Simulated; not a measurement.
# Bi2Fe2O6, r2SCAN: a self-consistent calculation at fixed positions

Program: an electronic-structure code (development build), plane waves with its own PAW datasets. The cell is a slab in vacuum. It was generated, and needn't be a real material.

## Input

Lengths are in Å, energies in eV and positions fractional. Keys for the starting density, mixing and convergence are left out.

```yaml
crystal:
  lattice:
    - [5.329016, 0.0, 0.0]
    - [-2.53531, -4.760016, 0.0]
    - [0.0, 0.0, 21.01974467]
  atoms:
    - { symbol: Bi, position: [0.05611, 0.299401, 0.51860887] }
    - { symbol: Bi, position: [0.66997, 0.590066, 0.4043817] }
    - { symbol: Fe, position: [0.736634, 0.656348, 0.5956183], spin: 4.0 }
    - { symbol: Fe, position: [0.382713, 0.963924, 0.4846148], spin: -4.0 }
    - { symbol: O, position: [0.606622, 0.2673, 0.54853148] }
    - { symbol: O, position: [0.455265, 0.714589, 0.54924239] }
    - { symbol: O, position: [0.080017, 0.615497, 0.43226222] }
    - { symbol: O, position: [0.071308, 0.918389, 0.54741341] }
    - { symbol: O, position: [0.707069, 0.036746, 0.4453342] }
    - { symbol: O, position: [0.233976, 0.18748, 0.44701245] }
kpoints:
  mp_grid: { grid: [4, 4, 1], shift: [0.0, 0.5, 0.0] }
magnetization:
  spin_polarized: true
scf:
  occupations: { method: fermi_dirac }
hamiltonian:
  pseudopotentials: { kind: paw }
  xc: r2scan
efield:
  axis: 3
  dipole_correction: true
basis:
  ecutwfc: 500
```

## Result

- Free energy: -37197.5238 eV per cell, -3719.7524 eV per atom (its zero depends on the PAW datasets)
- Energy extrapolated to zero smearing: -37197.5045 eV per cell
- Valence electrons: 98
- k-points at the start of the run: 8
- Spin: collinear
- Total spin moment of the cell: about 0.0 μB

Electrons near each atom are the smooth valence density's integral over a sphere (radii in Å: Bi 1.40, Fe 1.40, O 0.95). The spheres may overlap, only waves up to 11 Å⁻¹ are summed, and the values aren't ionic charges. The spin moments are the program's own, from other spheres that don't overlap.

| Atom | Electrons | Spin moment, μB |
|---|---|---|
| Bi 1 | 12.88 | 0.00 |
| Bi 2 | 12.48 | -0.01 |
| Fe 3 | 15.27 | 3.39 |
| Fe 4 | 16.26 | -3.51 |
| O 5 | 5.59 | 0.16 |
| O 6 | 5.63 | 0.22 |
| O 7 | 5.59 | -0.09 |
| O 8 | 5.68 | 0.18 |
| O 9 | 5.68 | -0.14 |
| O 10 | 5.73 | -0.11 |

Long-wave Fourier components of the smooth valence density, as its integral over the cell times exp(-iG·r), in electrons:

| h k l | d, Å | Re | Im |
|---|---|---|---|
| 0 0 1 | 21.020 | -89.6 | -0.26 |
| 0 0 2 | 10.510 | 67.2 | 0.10 |
| 0 0 3 | 7.007 | -38.4 | 0.49 |
| 0 0 4 | 5.255 | 11.7 | -1.10 |
| 0 1 0 | 4.760 | -0.65 | 9.41 |
| 1 0 0 | 4.704 | -6.73 | 6.72 |
| 0 1 1 | 4.643 | -4.87 | -6.94 |
| 0 1 -1 | 4.643 | 0.74 | -5.88 |
| 1 -1 0 | 4.596 | 6.99 | -8.88 |
| 1 0 1 | 4.590 | 2.28 | -1.75 |
| 1 0 -1 | 4.590 | 9.27 | -4.33 |
| 1 -1 1 | 4.490 | -3.18 | 10.5 |
| 1 -1 -1 | 4.490 | -4.18 | 3.18 |
| 0 1 2 | 4.336 | 13.5 | 0.36 |

This state isn't known to be the ground state.
